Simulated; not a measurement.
# PbPr3, PBE: a self-consistent calculation at fixed positions

Program: an electronic-structure code (development build), plane waves with its own PAW datasets. The cell is disordered. It was generated, and needn't be a real material.

## Input

Lengths are in Å, energies in eV and positions fractional. Keys for the starting density, mixing and convergence are left out.

```yaml
crystal:
  lattice:
    - [4.99716, -0.263, 0.084772]
    - [1.269003, 5.131246, 0.639079]
    - [0.411296, 0.016828, 4.948974]
  atoms:
    - { symbol: Pb, position: [0.222766, 0.364899, 0.158573] }
    - { symbol: Pr, position: [0.680525, 0.736067, 0.149187] }
    - { symbol: Pr, position: [0.699242, 0.288344, 0.730579] }
    - { symbol: Pr, position: [0.210154, 0.801126, 0.677967] }
kpoints:
  mp_grid: { grid: [4, 4, 4], shift: [0.5, 0.5, 0.0] }
magnetization:
  spin_polarized: false
scf:
  occupations: { method: fermi_dirac }
  lower_state_search: "off"
hamiltonian:
  pseudopotentials: { kind: paw }
  xc: pbe
basis:
  ecutwfc: 420
```

## Result

- Free energy: -32708.7936 eV per cell, -8177.1984 eV per atom (its zero depends on the PAW datasets)
- Energy extrapolated to zero smearing: -32708.1897 eV per cell
- Valence electrons: 53
- k-points at the start of the run: 32
- Spin: not polarised

Electrons near each atom are the smooth valence density's integral over a sphere (radii in Å: Pb 1.40, Pr 1.40). The spheres may overlap, only waves up to 11 Å⁻¹ are summed, and the values aren't ionic charges.

| Atom | Electrons |
|---|---|
| Pb 1 | 12.21 |
| Pr 2 | 10.55 |
| Pr 3 | 10.53 |
| Pr 4 | 10.53 |

Long-wave Fourier components of the smooth valence density, as its integral over the cell times exp(-iG·r), in electrons:

| h k l | d, Å | Re | Im |
|---|---|---|---|
| 0 1 0 | 5.186 | -7.52 | 0.92 |
| 0 0 1 | 4.902 | 6.24 | 0.88 |
| 1 0 0 | 4.901 | -2.66 | -2.53 |
| 1 1 0 | 3.928 | 0.53 | 1.21 |
| 0 1 1 | 3.812 | -3.69 | 4.41 |
| 1 0 1 | 3.602 | -4.20 | 1.59 |
| 0 1 -1 | 3.356 | -4.53 | -6.93 |
| 1 0 -1 | 3.343 | 1.49 | 0.54 |
| 1 1 1 | 3.328 | -9.74 | 23.2 |
| 1 -1 0 | 3.282 | 0.58 | 1.89 |
| 1 1 -1 | 2.856 | -9.69 | -17.8 |
| 1 -1 -1 | 2.766 | -3.36 | 20.4 |
| 1 -1 1 | 2.690 | 17.4 | -9.34 |
| 0 2 0 | 2.593 | -12.6 | 10.1 |

This state isn't known to be the ground state.
